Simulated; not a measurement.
# PtGa2, PBE with spin-orbit coupling: a self-consistent calculation at fixed positions

Program: an electronic-structure code (development build), plane waves with its own PAW datasets. The cell is a known structure type with other elements put in, at an estimated volume. It was generated, and needn't be a real material.

## Input

Lengths are in Å, energies in eV and positions fractional. Keys for the starting density, mixing and convergence are left out.

```yaml
crystal:
  lattice:
    - [0.0, 3.127832, 3.127832]
    - [3.127832, 0.0, 3.127832]
    - [3.127832, 3.127832, 0.0]
  atoms:
    - { symbol: Pt, position: [0.0, 0.0, 0.0] }
    - { symbol: Ga, position: [0.25, 0.25, 0.25] }
    - { symbol: Ga, position: [0.75, 0.75, 0.75] }
kpoints:
  mp_grid: { grid: [5, 5, 5], shift: [0.0, 0.0, 0.0] }
magnetization:
  noncollinear: true
  spin_orbit: true
scf:
  occupations: { method: fermi_dirac }
hamiltonian:
  pseudopotentials: { kind: paw_fr }
  xc: pbe
basis:
  ecutwfc: 420
```

## Result

- Free energy: -20125.3122 eV per cell, -6708.4374 eV per atom (its zero depends on the PAW datasets)
- Energy extrapolated to zero smearing: -20125.2900 eV per cell
- Valence electrons: 44
- k-points at the start of the run: 10
- Spin: spinor wavefunctions, with every site's spin moment under 0.01 μB

Electrons near each atom are the smooth valence density's integral over a sphere (radii in Å: Pt 1.40, Ga 1.40). The spheres may overlap, only waves up to 11 Å⁻¹ are summed, and the values aren't ionic charges.

| Atom | Electrons |
|---|---|
| Pt 1 | 16.86 |
| Ga 2 | 11.89 |
| Ga 3 | 11.89 |

Long-wave Fourier components of the smooth valence density, as its integral over the cell times exp(-iG·r), in electrons:

| h k l | d, Å | Re | Im |
|---|---|---|---|
| 0 0 1 | 3.612 | 12.6 | 0.00 |
| 0 1 0 | 3.612 | 12.6 | 0.00 |
| 1 0 0 | 3.612 | 12.6 | 0.00 |
| 1 1 1 | 3.612 | 12.6 | 0.00 |
| 0 1 1 | 3.128 | -7.21 | 0.00 |
| 1 0 1 | 3.128 | -7.21 | 0.00 |
| 1 1 0 | 3.128 | -7.21 | 0.00 |
| 0 1 -1 | 2.212 | 22.4 | 0.00 |
| 1 0 -1 | 2.212 | 22.4 | 0.00 |
| 1 1 2 | 2.212 | 22.4 | 0.00 |
| 1 2 1 | 2.212 | 22.4 | 0.00 |
| 1 -1 0 | 2.212 | 22.4 | 0.00 |
| 2 1 1 | 2.212 | 22.4 | 0.00 |
| 0 1 2 | 1.886 | 5.63 | 0.00 |

This state isn't known to be the ground state.
